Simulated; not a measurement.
# Lu4In4Ni4, r2SCAN: a self-consistent calculation at fixed positions

Program: an electronic-structure code (development build), plane waves with its own PAW datasets. The cell is a slab in vacuum. It was generated, and needn't be a real material.

## Input

Lengths are in Å, energies in eV and positions fractional. Keys for the starting density, mixing and convergence are left out.

```yaml
crystal:
  lattice:
    - [6.824189, 0.0, 0.0]
    - [-0.044256, -8.351998, 0.0]
    - [0.0, 0.0, 15.453027]
  atoms:
    - { symbol: Lu, position: [0.049175, 0.831697, 0.194957] }
    - { symbol: Lu, position: [0.464718, 0.370006, 0.092535] }
    - { symbol: Lu, position: [0.516307, 0.697565, 0.219449] }
    - { symbol: Lu, position: [0.927991, 0.192234, 0.053199] }
    - { symbol: In, position: [0.178249, 0.394704, 0.203952] }
    - { symbol: In, position: [0.393311, 0.937102, 0.071613] }
    - { symbol: In, position: [0.678677, 0.061282, 0.21509] }
    - { symbol: In, position: [0.901114, 0.580874, 0.072654] }
    - { symbol: Ni, position: [0.793665, 0.358888, 0.207242] }
    - { symbol: Ni, position: [0.757109, 0.856506, 0.064314] }
    - { symbol: Ni, position: [0.273171, 0.15985, 0.192602] }
    - { symbol: Ni, position: [0.222088, 0.642619, 0.07624] }
kpoints:
  mp_grid: { grid: [3, 2, 1], shift: [0.5, 0.0, 0.0] }
magnetization:
  spin_polarized: false
scf:
  occupations: { method: cold, width: 0.059 }
  lower_state_search: "off"
hamiltonian:
  pseudopotentials: { kind: paw }
  xc: r2scan
basis:
  ecutwfc: 500
```

## Result

- Free energy: -104795.6622 eV per cell, -8732.9719 eV per atom (its zero depends on the PAW datasets)
- Energy extrapolated to zero smearing: -104795.6617 eV per cell
- Valence electrons: 224
- k-points at the start of the run: 4
- Spin: not polarised

Electrons near each atom are the smooth valence density's integral over a sphere (radii in Å: Lu 1.40, In 1.40, Ni 1.38). The spheres may overlap, only waves up to 11 Å⁻¹ are summed, and the values aren't ionic charges.

| Atom | Electrons |
|---|---|
| Lu 1 | 22.79 |
| Lu 2 | 22.88 |
| Lu 3 | 22.67 |
| Lu 4 | 22.65 |
| In 5 | 11.93 |
| In 6 | 11.50 |
| In 7 | 11.47 |
| In 8 | 11.68 |
| Ni 9 | 17.39 |
| Ni 10 | 17.44 |
| Ni 11 | 17.84 |
| Ni 12 | 17.69 |

Long-wave Fourier components of the smooth valence density, as the integral over the cell of the density times exp(-iG·r), in electrons:

| h k l | d, Å | Re | Im |
|---|---|---|---|
| 0 0 1 | 15.453 | 129 | -153 |
| 0 1 0 | 8.352 | -3.27 | 1.25 |
| 0 0 2 | 7.726 | -24.0 | -136 |
| 0 1 1 | 7.348 | 0.00 | 1.90 |
| 0 1 -1 | 7.348 | -4.34 | -4.66 |
| 1 0 0 | 6.824 | 3.47 | -0.33 |
| 1 0 1 | 6.242 | 3.29 | 4.59 |
| 1 0 -1 | 6.242 | 12.5 | -1.93 |
| 0 1 2 | 5.672 | -0.76 | 2.41 |
| 0 1 -2 | 5.672 | 1.48 | -8.33 |
| 1 -1 0 | 5.298 | 5.03 | 12.9 |
| 1 1 0 | 5.271 | 14.0 | 5.47 |
| 0 0 3 | 5.151 | -51.2 | -28.6 |
| 1 0 2 | 5.115 | 4.12 | 5.89 |

This state isn't known to be the ground state. Spin polarisation was switched off, and a magnetic state may lie much lower.
